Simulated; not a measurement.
# Bi4Pr2Au2, PBE +U: a self-consistent calculation at fixed positions

Program: an electronic-structure code (development build), plane waves with its own PAW datasets. The cell matches entry 1561801 of the Crystallography Open Database, at 1.008 times its volume per atom.

## Input

Lengths are in Å, energies in eV and positions fractional. Keys for the starting density, mixing and convergence are left out.

```yaml
crystal:
  lattice:
    - [4.63242766, 0.0, 0.0]
    - [0.0, 4.63242766, 0.0]
    - [0.0, 0.0, 9.88764544]
  atoms:
    - { symbol: Bi, position: [0.25, 0.25, 0.81824] }
    - { symbol: Bi, position: [0.75, 0.75, 0.18176] }
    - { symbol: Pr, position: [0.75, 0.75, 0.7625], spin: 2.0 }
    - { symbol: Pr, position: [0.25, 0.25, 0.2375], spin: -2.0 }
    - { symbol: Bi, position: [0.75, 0.25, 0.5] }
    - { symbol: Bi, position: [0.25, 0.75, 0.5] }
    - { symbol: Au, position: [0.75, 0.25, 0.0] }
    - { symbol: Au, position: [0.25, 0.75, 0.0] }
kpoints:
  mp_grid: { grid: [4, 4, 2], shift: [0.0, 0.0, 0.0] }
magnetization:
  spin_polarized: true
scf:
  occupations: { method: methfessel_paxton, width: 0.0855 }
hamiltonian:
  pseudopotentials: { kind: paw }
  xc: pbe
  hubbard:
    projectors: all-electron-ortho-atomic
    sites: [{ species: Pr, l: f, u: 3.78, j: 0.42 }]
basis:
  ecutwfc: 420
```

## Result

- Free energy: -89757.8523 eV per cell, -11219.7315 eV per atom (its zero depends on the PAW datasets)
- Energy extrapolated to zero smearing: -89757.8528 eV per cell
- Valence electrons: 124
- k-points at the start of the run: 20 (the crystal's symmetry wasn't imposed)
- Spin: collinear
- Total spin moment of the cell: about 0.0 μB

Electrons near each atom are the smooth valence density's integral over a sphere (radii in Å: Bi 1.40, Pr 1.40, Au 1.40). The spheres may overlap, only waves up to 11 Å⁻¹ are summed, and the values aren't ionic charges. The spin moments are the program's own, from other spheres that don't overlap.

| Atom | Electrons | Spin moment, μB |
|---|---|---|
| Bi 1 | 12.94 | -0.01 |
| Bi 2 | 12.94 | 0.01 |
| Pr 3 | 10.39 | 2.08 |
| Pr 4 | 10.39 | -2.08 |
| Bi 5 | 12.87 | -0.01 |
| Bi 6 | 12.87 | 0.01 |
| Au 7 | 17.88 | 0.00 |
| Au 8 | 17.88 | 0.00 |

Long-wave Fourier components of the smooth valence density, as its integral over the cell times exp(-iG·r), in electrons:

| h k l | d, Å | Re | Im |
|---|---|---|---|
| 0 0 1 | 9.888 | 21.7 | 0.00 |
| 0 0 2 | 4.944 | 21.4 | 0.00 |
| 0 1 1 | 4.195 | 3.02 | 0.00 |
| 0 1 -1 | 4.195 | -3.02 | 0.00 |
| 1 0 1 | 4.195 | 3.02 | 0.00 |
| 1 0 -1 | 4.195 | -3.02 | 0.00 |
| 0 1 2 | 3.380 | 11.4 | 0.00 |
| 0 1 -2 | 3.380 | -11.4 | 0.00 |
| 1 0 2 | 3.380 | 11.4 | 0.00 |
| 1 0 -2 | 3.380 | -11.4 | 0.00 |
| 0 0 3 | 3.296 | -11.6 | 0.00 |
| 1 1 0 | 3.276 | 12.8 | 0.00 |
| 1 -1 0 | 3.276 | -12.8 | 0.00 |
| 1 1 1 | 3.109 | 0.06 | 0.00 |

A later search on this cell and these settings reached a lower state, so the state above isn't the ground state. An open f shell has many self-consistent states, and a run often ends in a higher one.
